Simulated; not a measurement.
# Tl4Zr2S6, r2SCAN: a self-consistent calculation at fixed positions

Program: an electronic-structure code (development build), plane waves with its own PAW datasets. The cell matches entry 7019865 of the Crystallography Open Database, at 1.031 times its volume per atom.

## Input

Lengths are in Å, energies in eV and positions fractional. Keys for the starting density, mixing and convergence are left out.

```yaml
crystal:
  lattice:
    - [7.996362, 0.0, 0.0]
    - [0.0, 3.803371, 0.0]
    - [-1.35056, 0.0, 10.291809]
  atoms:
    - { symbol: Tl, position: [0.06374, 0.25, 0.66029] }
    - { symbol: Tl, position: [0.93626, 0.75, 0.33971] }
    - { symbol: Tl, position: [0.75009, 0.25, 0.00227] }
    - { symbol: Tl, position: [0.24991, 0.75, 0.99773] }
    - { symbol: Zr, position: [0.41111, 0.25, 0.33548] }
    - { symbol: Zr, position: [0.58889, 0.75, 0.66452] }
    - { symbol: S, position: [0.1362, 0.25, 0.1927] }
    - { symbol: S, position: [0.8638, 0.75, 0.8073] }
    - { symbol: S, position: [0.4565, 0.25, 0.7868] }
    - { symbol: S, position: [0.5435, 0.75, 0.2132] }
    - { symbol: S, position: [0.6888, 0.25, 0.51506] }
    - { symbol: S, position: [0.3112, 0.75, 0.48494] }
kpoints:
  mp_grid: { grid: [3, 5, 2], shift: [0.0, 0.0, 0.0] }
magnetization:
  spin_polarized: false
scf:
  occupations: { method: fermi_dirac }
  lower_state_search: "off"
hamiltonian:
  pseudopotentials: { kind: paw }
  xc: r2scan
basis:
  ecutwfc: 500
```

## Result

- Free energy: -59673.4539 eV per cell, -4972.7878 eV per atom (its zero depends on the PAW datasets)
- Energy extrapolated to zero smearing: -59673.4537 eV per cell
- Valence electrons: 112
- k-points at the start of the run: 12
- Spin: not polarised

Electrons near each atom are the smooth valence density's integral over a sphere (radii in Å: Tl 1.40, Zr 1.40, S 1.32). The spheres may overlap, only waves up to 11 Å⁻¹ are summed, and the values aren't ionic charges.

| Atom | Electrons |
|---|---|
| Tl 1 | 11.16 |
| Tl 2 | 11.16 |
| Tl 3 | 11.17 |
| Tl 4 | 11.17 |
| Zr 5 | 9.87 |
| Zr 6 | 9.87 |
| S 7 | 5.34 |
| S 8 | 5.34 |
| S 9 | 5.36 |
| S 10 | 5.36 |
| S 11 | 5.41 |
| S 12 | 5.41 |

Long-wave Fourier components of the smooth valence density, as the integral over the cell of the density times exp(-iG·r), in electrons:

| h k l | d, Å | Re | Im |
|---|---|---|---|
| 0 0 1 | 10.292 | -4.66 | 0.00 |
| 1 0 0 | 7.928 | -3.75 | 0.00 |
| 1 0 -1 | 6.718 | 8.66 | 0.00 |
| 1 0 1 | 5.920 | -5.08 | 0.00 |
| 0 0 2 | 5.146 | -3.16 | 0.00 |
| 1 0 -2 | 4.598 | -0.61 | 0.00 |
| 1 0 2 | 4.081 | -1.00 | 0.00 |
| 2 0 0 | 3.964 | 1.11 | 0.00 |
| 2 0 -1 | 3.872 | -32.2 | 0.00 |
| 0 1 1 | 3.568 | 2.56 | 0.00 |
| 0 1 -1 | 3.568 | -2.56 | 0.00 |
| 2 0 1 | 3.548 | -8.34 | 0.00 |
| 0 0 3 | 3.431 | 28.5 | 0.00 |
| 1 1 0 | 3.429 | 1.93 | 0.00 |

This state isn't known to be the ground state.
